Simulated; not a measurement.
# Co4C4O12, PBE +U: a self-consistent calculation at fixed positions

Program: an electronic-structure code (development build), plane waves with its own PAW datasets. The cell matches entry 1548825 of the Crystallography Open Database, at 0.983 times its volume per atom.

## Input

Lengths are in Å, energies in eV and positions fractional. Keys for the starting density, mixing and convergence are left out.

```yaml
crystal:
  lattice:
    - [4.63456427, 2.6757754, 9.91706087]
    - [-2.31728214, 1.3378877, 4.95853044]
    - [0.0, -2.67576545, 4.95853044]
  atoms:
    - { symbol: Co, position: [0.0, 0.0, 0.0], spin: 3.0 }
    - { symbol: Co, position: [0.5, 0.0, 0.0], spin: 3.0 }
    - { symbol: Co, position: [0.25, 0.5, 0.5], spin: -3.0 }
    - { symbol: Co, position: [0.75, 0.5, 0.5], spin: -3.0 }
    - { symbol: C, position: [0.125, 0.25, 0.25], spin: 0.0 }
    - { symbol: C, position: [0.625, 0.25, 0.25], spin: 0.0 }
    - { symbol: C, position: [0.375, 0.75, 0.75], spin: 0.0 }
    - { symbol: C, position: [0.875, 0.75, 0.75], spin: 0.0 }
    - { symbol: O, position: [0.2633, 0.9734, 0.25], spin: 0.0 }
    - { symbol: O, position: [0.7633, 0.9734, 0.25], spin: 0.0 }
    - { symbol: O, position: [0.125, 0.5266, 0.9734], spin: 0.0 }
    - { symbol: O, position: [0.625, 0.5266, 0.9734], spin: 0.0 }
    - { symbol: O, position: [0.4867, 0.25, 0.5266], spin: 0.0 }
    - { symbol: O, position: [0.9867, 0.25, 0.5266], spin: 0.0 }
    - { symbol: O, position: [0.2367, 0.0266, 0.75], spin: 0.0 }
    - { symbol: O, position: [0.7367, 0.0266, 0.75], spin: 0.0 }
    - { symbol: O, position: [0.375, 0.4734, 0.0266], spin: 0.0 }
    - { symbol: O, position: [0.875, 0.4734, 0.0266], spin: 0.0 }
    - { symbol: O, position: [0.0133, 0.75, 0.4734], spin: 0.0 }
    - { symbol: O, position: [0.5133, 0.75, 0.4734], spin: 0.0 }
kpoints:
  mp_grid: { grid: [3, 5, 5], shift: [0.0, 0.0, 0.0] }
magnetization:
  spin_polarized: true
scf:
  occupations: { method: methfessel_paxton, width: 0.1221 }
hamiltonian:
  pseudopotentials: { kind: paw }
  xc: pbe
  hubbard:
    projectors: all-electron-ortho-atomic
    sites: [{ species: Co, l: d, u_eff: 2.33 }]
basis:
  ecutwfc: 420
```

## Result

- Free energy: -28307.9416 eV per cell, -1415.3971 eV per atom (its zero depends on the PAW datasets)
- Energy extrapolated to zero smearing: -28307.9416 eV per cell
- Valence electrons: 156
- k-points at the start of the run: 38
- Spin: collinear
- Total spin moment of the cell: about 0.0 μB

Electrons near each atom are the smooth valence density's integral over a sphere (radii in Å: Co 1.39, C 1.06, O 0.95). The spheres may overlap, only waves up to 11 Å⁻¹ are summed, and the values aren't ionic charges. The spin moments are the program's own, from other spheres that don't overlap.

| Atom | Electrons | Spin moment, μB |
|---|---|---|
| Co 1 | 16.37 | 2.56 |
| Co 2 | 16.37 | 2.56 |
| Co 3 | 16.37 | -2.56 |
| Co 4 | 16.37 | -2.56 |
| C 5 | 6.02 | 0.00 |
| C 6 | 6.02 | 0.00 |
| C 7 | 6.02 | 0.00 |
| C 8 | 6.02 | 0.00 |
| O 9 | 6.01 | 0.00 |
| O 10 | 6.01 | 0.00 |
| O 11 | 6.01 | 0.00 |
| O 12 | 6.01 | 0.00 |
| O 13 | 6.01 | 0.00 |
| O 14 | 6.01 | 0.00 |
| O 15 | 6.01 | 0.00 |
| O 16 | 6.01 | 0.00 |
| O 17 | 6.01 | 0.00 |
| O 18 | 6.01 | 0.00 |
| O 19 | 6.01 | 0.00 |
| O 20 | 6.01 | 0.00 |

Long-wave Fourier components of the smooth valence density, as its integral over the cell times exp(-iG·r), in electrons:

| h k l | d, Å | Re | Im |
|---|---|---|---|
| 2 1 0 | 3.532 | 31.0 | 0.00 |
| 0 1 1 | 3.532 | 31.0 | 0.00 |
| 2 0 1 | 3.532 | 31.0 | 0.00 |
| 2 2 1 | 2.728 | 65.7 | 0.00 |
| 4 1 1 | 2.728 | 65.7 | 0.00 |
| 2 1 2 | 2.728 | 65.7 | 0.00 |
| 4 2 2 | 2.479 | -7.84 | 0.00 |
| 0 1 -1 | 2.317 | 29.8 | 0.00 |
| 2 0 -1 | 2.317 | 29.8 | 0.00 |
| 2 -1 0 | 2.317 | 29.8 | 0.00 |
| 2 2 0 | 2.099 | -29.7 | 0.00 |
| 4 1 0 | 2.099 | 29.7 | 0.00 |
| 0 1 2 | 2.099 | -29.7 | 0.00 |
| 2 0 2 | 2.099 | 29.7 | 0.00 |

This state isn't known to be the ground state.
